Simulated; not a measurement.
# CuO2Ca2Cl2, r2SCAN +U: a self-consistent calculation at fixed positions

Program: an electronic-structure code (development build), plane waves with its own PAW datasets. The cell is strained, with displaced atoms. It was generated, and needn't be a real material.

## Input

Lengths are in Å, energies in eV and positions fractional. Keys for the starting density, mixing and convergence are left out.

```yaml
crystal:
  lattice:
    - [-0.023309, 3.904039, 0.041946]
    - [3.975532, -0.023309, 0.007445]
    - [1.961692, 1.859126, -7.627152]
  atoms:
    - { symbol: Cu, position: [0.03519, 0.01588, 0.981322], spin: 1.0 }
    - { symbol: O, position: [0.511602, 0.999657, 0.006619], spin: 0.0 }
    - { symbol: O, position: [0.001051, 0.503858, 0.994274], spin: 0.0 }
    - { symbol: Ca, position: [0.439923, 0.432032, 0.178142], spin: 0.0 }
    - { symbol: Ca, position: [0.593978, 0.601462, 0.823689], spin: 0.0 }
    - { symbol: Cl, position: [0.147943, 0.194734, 0.636869], spin: 0.0 }
    - { symbol: Cl, position: [0.847604, 0.850647, 0.37694], spin: 0.0 }
kpoints:
  mp_grid: { grid: [5, 5, 3], shift: [0.5, 0.0, 0.0] }
magnetization:
  spin_polarized: true
scf:
  occupations: { method: fermi_dirac }
hamiltonian:
  pseudopotentials: { kind: paw }
  xc: r2scan
  hubbard:
    projectors: all-electron-ortho-atomic
    sites: [{ species: Cu, l: d, u: 7.78, j: 0.98 }]
basis:
  ecutwfc: 500
```

## Result

- Free energy: -13587.8902 eV per cell, -1941.1272 eV per atom (its zero depends on the PAW datasets)
- Energy extrapolated to zero smearing: -13587.8900 eV per cell
- Valence electrons: 65
- k-points at the start of the run: 38
- Spin: collinear
- Total spin moment of the cell: about 1.0 μB

Electrons near each atom are the smooth valence density's integral over a sphere (radii in Å: Cu 1.40, O 0.95, Ca 1.40, Cl 1.28). The spheres may overlap, only waves up to 11 Å⁻¹ are summed, and the values aren't ionic charges. The spin moments are the program's own, from other spheres that don't overlap.

| Atom | Electrons | Spin moment, μB |
|---|---|---|
| Cu 1 | 18.94 | 0.76 |
| O 2 | 5.78 | 0.11 |
| O 3 | 5.78 | 0.11 |
| Ca 4 | 8.51 | 0.00 |
| Ca 5 | 8.52 | 0.00 |
| Cl 6 | 6.23 | 0.00 |
| Cl 7 | 6.22 | 0.00 |

Eigenvalues of the Hubbard occupation matrices (spin up; spin down):

- Cu 1 3d: 0.99 0.99 1.00 1.00 1.00; 0.28 0.99 1.00 1.00 1.00

Long-wave Fourier components of the smooth valence density, as the integral over the cell of the density times exp(-iG·r), in electrons:

| h k l | d, Å | Re | Im |
|---|---|---|---|
| 0 0 1 | 7.651 | 28.6 | 2.39 |
| 0 1 0 | 3.851 | 8.66 | -0.83 |
| 0 1 1 | 3.844 | 7.66 | 0.66 |
| 0 0 2 | 3.825 | 16.9 | 3.78 |
| 1 0 0 | 3.802 | 9.15 | -1.76 |
| 1 0 1 | 3.763 | 6.80 | 0.25 |
| 0 1 -1 | 3.141 | 7.82 | -2.01 |
| 1 0 -1 | 3.132 | 6.58 | -5.41 |
| 0 1 2 | 3.129 | 9.12 | 2.80 |
| 1 0 2 | 3.068 | 10.2 | 1.47 |
| 1 -1 0 | 2.802 | 21.9 | -0.49 |
| 1 1 1 | 2.769 | 21.0 | -5.62 |
| 1 -1 -1 | 2.642 | 6.54 | -3.64 |
| 1 -1 1 | 2.620 | 4.95 | -0.30 |

This state isn't known to be the ground state.
